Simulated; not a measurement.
# Ce2Cl6, r2SCAN: a self-consistent calculation at fixed positions

Program: an electronic-structure code (development build), plane waves with its own PAW datasets. The cell is a known structure type with other elements put in, at an estimated volume. It was generated, and needn't be a real material.

## Input

Lengths are in Å, energies in eV and positions fractional. Keys for the starting density, mixing and convergence are left out.

```yaml
crystal:
  lattice:
    - [3.705377, 6.417901, 0.0]
    - [-3.705377, 6.417901, 0.0]
    - [0.0, 0.0, 4.205689]
  atoms:
    - { symbol: Ce, position: [0.3333, 0.3334, 0.25] }
    - { symbol: Ce, position: [0.6666, 0.6667, 0.75] }
    - { symbol: Cl, position: [0.3882, 0.9136, 0.25] }
    - { symbol: Cl, position: [0.0864, 0.3018, 0.75] }
    - { symbol: Cl, position: [0.6982, 0.3882, 0.25] }
    - { symbol: Cl, position: [0.6118, 0.0864, 0.75] }
    - { symbol: Cl, position: [0.9136, 0.6982, 0.25] }
    - { symbol: Cl, position: [0.3018, 0.6118, 0.75] }
kpoints:
  mp_grid: { grid: [3, 3, 4], shift: [0.0, 0.0, 0.5] }
magnetization:
  spin_polarized: false
scf:
  occupations: { method: fermi_dirac }
  lower_state_search: standard
hamiltonian:
  pseudopotentials: { kind: paw }
  xc: r2scan
basis:
  ecutwfc: 500
```

## Result

- Free energy: -19701.0046 eV per cell, -2462.6256 eV per atom (its zero depends on the PAW datasets)
- Energy extrapolated to zero smearing: -19700.7254 eV per cell
- Valence electrons: 66
- k-points at the start of the run: 10
- Spin: not polarised

Electrons near each atom are the smooth valence density's integral over a sphere (radii in Å: Ce 1.40, Cl 1.28). The spheres may overlap, only waves up to 11 Å⁻¹ are summed, and the values aren't ionic charges.

| Atom | Electrons |
|---|---|
| Ce 1 | 9.19 |
| Ce 2 | 9.19 |
| Cl 3 | 6.29 |
| Cl 4 | 6.29 |
| Cl 5 | 6.29 |
| Cl 6 | 6.29 |
| Cl 7 | 6.29 |
| Cl 8 | 6.29 |

Long-wave Fourier components of the smooth valence density, as its integral over the cell times exp(-iG·r), in electrons:

| h k l | d, Å | Re | Im |
|---|---|---|---|
| 0 1 0 | 6.418 | -11.9 | 0.00 |
| 1 0 0 | 6.418 | -11.9 | 0.00 |
| 1 1 0 | 6.418 | -11.9 | 0.00 |
| 1 -1 0 | 3.705 | 2.04 | 0.01 |
| 1 2 0 | 3.705 | 2.04 | 0.00 |
| 2 1 0 | 3.705 | 2.04 | 0.00 |
| 0 1 1 | 3.518 | -2.83 | 0.00 |
| 0 1 -1 | 3.518 | 2.83 | 0.00 |
| 1 0 1 | 3.518 | -2.83 | 0.00 |
| 1 0 -1 | 3.518 | 2.83 | 0.00 |
| 1 1 1 | 3.518 | 2.83 | 0.00 |
| 1 1 -1 | 3.518 | -2.83 | 0.00 |
| 0 2 0 | 3.209 | -6.16 | 0.00 |
| 2 0 0 | 3.209 | -6.16 | 0.00 |

This state isn't known to be the ground state.
